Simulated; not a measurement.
# K2Li2S2O8, r2SCAN: a self-consistent calculation at fixed positions

Program: an electronic-structure code (development build), plane waves with its own PAW datasets. The cell is strained, with displaced atoms. It was generated, and needn't be a real material.

## Input

Lengths are in Å, energies in eV and positions fractional. Keys for the starting density, mixing and convergence are left out.

```yaml
crystal:
  lattice:
    - [2.594533, 4.430443, -0.057227]
    - [-2.460415, 4.35301, -0.038782]
    - [-0.03066, -0.09214, 8.529245]
  atoms:
    - { symbol: K, position: [0.966974, 0.016751, 0.997539] }
    - { symbol: K, position: [0.955899, 0.040406, 0.494021] }
    - { symbol: Li, position: [0.372258, 0.3288, 0.304604] }
    - { symbol: Li, position: [0.660876, 0.660348, 0.812089] }
    - { symbol: S, position: [0.324039, 0.332519, 0.706191] }
    - { symbol: S, position: [0.66646, 0.673735, 0.204154] }
    - { symbol: O, position: [0.369651, 0.337513, 0.548131] }
    - { symbol: O, position: [0.67217, 0.67102, 0.039242] }
    - { symbol: O, position: [0.365348, 0.040631, 0.775536] }
    - { symbol: O, position: [0.959873, 0.404994, 0.237875] }
    - { symbol: O, position: [0.566143, 0.380487, 0.753781] }
    - { symbol: O, position: [0.581129, 0.974207, 0.254653] }
    - { symbol: O, position: [0.046619, 0.564887, 0.74903] }
    - { symbol: O, position: [0.419676, 0.611408, 0.261759] }
kpoints:
  mp_grid: { grid: [4, 4, 2], shift: [0.5, 0.0, 0.5] }
magnetization:
  spin_polarized: false
scf:
  occupations: { method: fermi_dirac }
  lower_state_search: "off"
hamiltonian:
  pseudopotentials: { kind: paw }
  xc: r2scan
basis:
  ecutwfc: 500
```

## Result

- Free energy: -9860.1265 eV per cell, -704.2948 eV per atom (its zero depends on the PAW datasets)
- Energy extrapolated to zero smearing: -9860.1265 eV per cell
- Valence electrons: 84
- k-points at the start of the run: 16
- Spin: not polarised

Electrons near each atom are the smooth valence density's integral over a sphere (radii in Å: K 1.40, Li 1.40, S 1.32, O 0.95). The spheres may overlap, only waves up to 11 Å⁻¹ are summed, and the values aren't ionic charges.

| Atom | Electrons |
|---|---|
| K 1 | 7.82 |
| K 2 | 7.82 |
| Li 3 | 5.45 |
| Li 4 | 4.55 |
| S 5 | 11.61 |
| S 6 | 10.84 |
| O 7 | 6.17 |
| O 8 | 6.12 |
| O 9 | 5.99 |
| O 10 | 6.02 |
| O 11 | 6.12 |
| O 12 | 6.15 |
| O 13 | 6.18 |
| O 14 | 5.96 |

Long-wave Fourier components of the smooth valence density, as the integral over the cell of the density times exp(-iG·r), in electrons:

| h k l | d, Å | Re | Im |
|---|---|---|---|
| 0 0 1 | 8.528 | 1.19 | 0.11 |
| 1 0 0 | 4.438 | -7.24 | 2.08 |
| 1 1 0 | 4.389 | -3.60 | 0.57 |
| 0 1 0 | 4.323 | -5.10 | -3.82 |
| 0 0 2 | 4.264 | -18.8 | -3.43 |
| 1 0 -1 | 3.964 | -7.85 | 9.42 |
| 1 1 -1 | 3.938 | 6.66 | -11.9 |
| 1 0 1 | 3.910 | 10.4 | 10.9 |
| 1 1 1 | 3.869 | -11.9 | -12.3 |
| 0 1 -1 | 3.863 | -7.44 | 12.6 |
| 0 1 1 | 3.848 | 9.08 | 10.6 |
| 1 0 -2 | 3.101 | 14.5 | 4.63 |
| 1 1 -2 | 3.092 | 14.8 | -1.40 |
| 1 0 2 | 3.049 | 16.2 | 5.03 |

This state isn't known to be the ground state.
